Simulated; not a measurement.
# TmO3Co, PBE +U: a self-consistent calculation at fixed positions

Program: an electronic-structure code (development build), plane waves with its own PAW datasets. The cell is a known structure type with other elements put in, at an estimated volume. It was generated, and needn't be a real material.

## Input

Lengths are in Å, energies in eV and positions fractional. Keys for the starting density, mixing and convergence are left out.

```yaml
crystal:
  lattice:
    - [3.71259987, 0.0, 0.0]
    - [0.0, 3.71259987, 0.0]
    - [0.0, 0.0, 3.71259987]
  atoms:
    - { symbol: Tm, position: [0.0, 0.0, 0.0], spin: 2.0 }
    - { symbol: O, position: [0.5, 0.5, 0.0] }
    - { symbol: O, position: [0.0, 0.5, 0.5] }
    - { symbol: O, position: [0.5, 0.0, 0.5] }
    - { symbol: Co, position: [0.5, 0.5, 0.5], spin: 3.0 }
kpoints:
  mp_grid: { grid: [5, 5, 5], shift: [0.5, 0.5, 0.5] }
magnetization:
  spin_polarized: true
scf:
  occupations: { method: cold, width: 0.1756 }
hamiltonian:
  pseudopotentials: { kind: paw }
  xc: pbe
  hubbard:
    projectors: all-electron-ortho-atomic
    sites:
      - { species: Co, l: d, u_eff: 4.54 }
      - { species: Tm, l: f, u_eff: 3.77 }
basis:
  ecutwfc: 420
```

## Result

- Free energy: -19739.0223 eV per cell, -3947.8045 eV per atom (its zero depends on the PAW datasets)
- Energy extrapolated to zero smearing: -19739.0223 eV per cell
- Valence electrons: 58
- k-points at the start of the run: 63 (the crystal's symmetry wasn't imposed)
- Spin: collinear
- Total spin moment of the cell: about 2.0 μB

Electrons near each atom are the smooth valence density's integral over a sphere (radii in Å: Tm 1.40, O 0.95, Co 1.39). The spheres may overlap, only waves up to 11 Å⁻¹ are summed, and the values aren't ionic charges. The spin moments are the program's own, from other spheres that don't overlap.

| Atom | Electrons | Spin moment, μB |
|---|---|---|
| Tm 1 | 20.63 | 1.88 |
| O 2 | 5.75 | 0.03 |
| O 3 | 5.75 | 0.03 |
| O 4 | 5.74 | 0.05 |
| Co 5 | 18.52 | 0.01 |

Long-wave Fourier components of the smooth valence density, as the integral over the cell of the density times exp(-iG·r), in electrons:

| h k l | d, Å | Re | Im |
|---|---|---|---|
| 0 0 1 | 3.713 | -1.29 | 0.00 |
| 0 1 0 | 3.713 | -1.30 | 0.00 |
| 1 0 0 | 3.713 | -1.29 | 0.00 |
| 0 1 1 | 2.625 | 21.8 | 0.00 |
| 0 1 -1 | 2.625 | 21.8 | 0.00 |
| 1 0 1 | 2.625 | 21.8 | 0.00 |
| 1 0 -1 | 2.625 | 21.8 | 0.00 |
| 1 1 0 | 2.625 | 21.8 | 0.00 |
| 1 -1 0 | 2.625 | 21.8 | 0.00 |
| 1 1 1 | 2.143 | 12.1 | 0.00 |
| 1 1 -1 | 2.143 | 12.1 | 0.00 |
| 1 -1 1 | 2.143 | 12.1 | 0.00 |
| 1 -1 -1 | 2.143 | 12.1 | 0.00 |
| 0 0 2 | 1.856 | 27.6 | 0.00 |

This state isn't known to be the ground state. An open f shell has many self-consistent states, and a run often ends in a higher one.
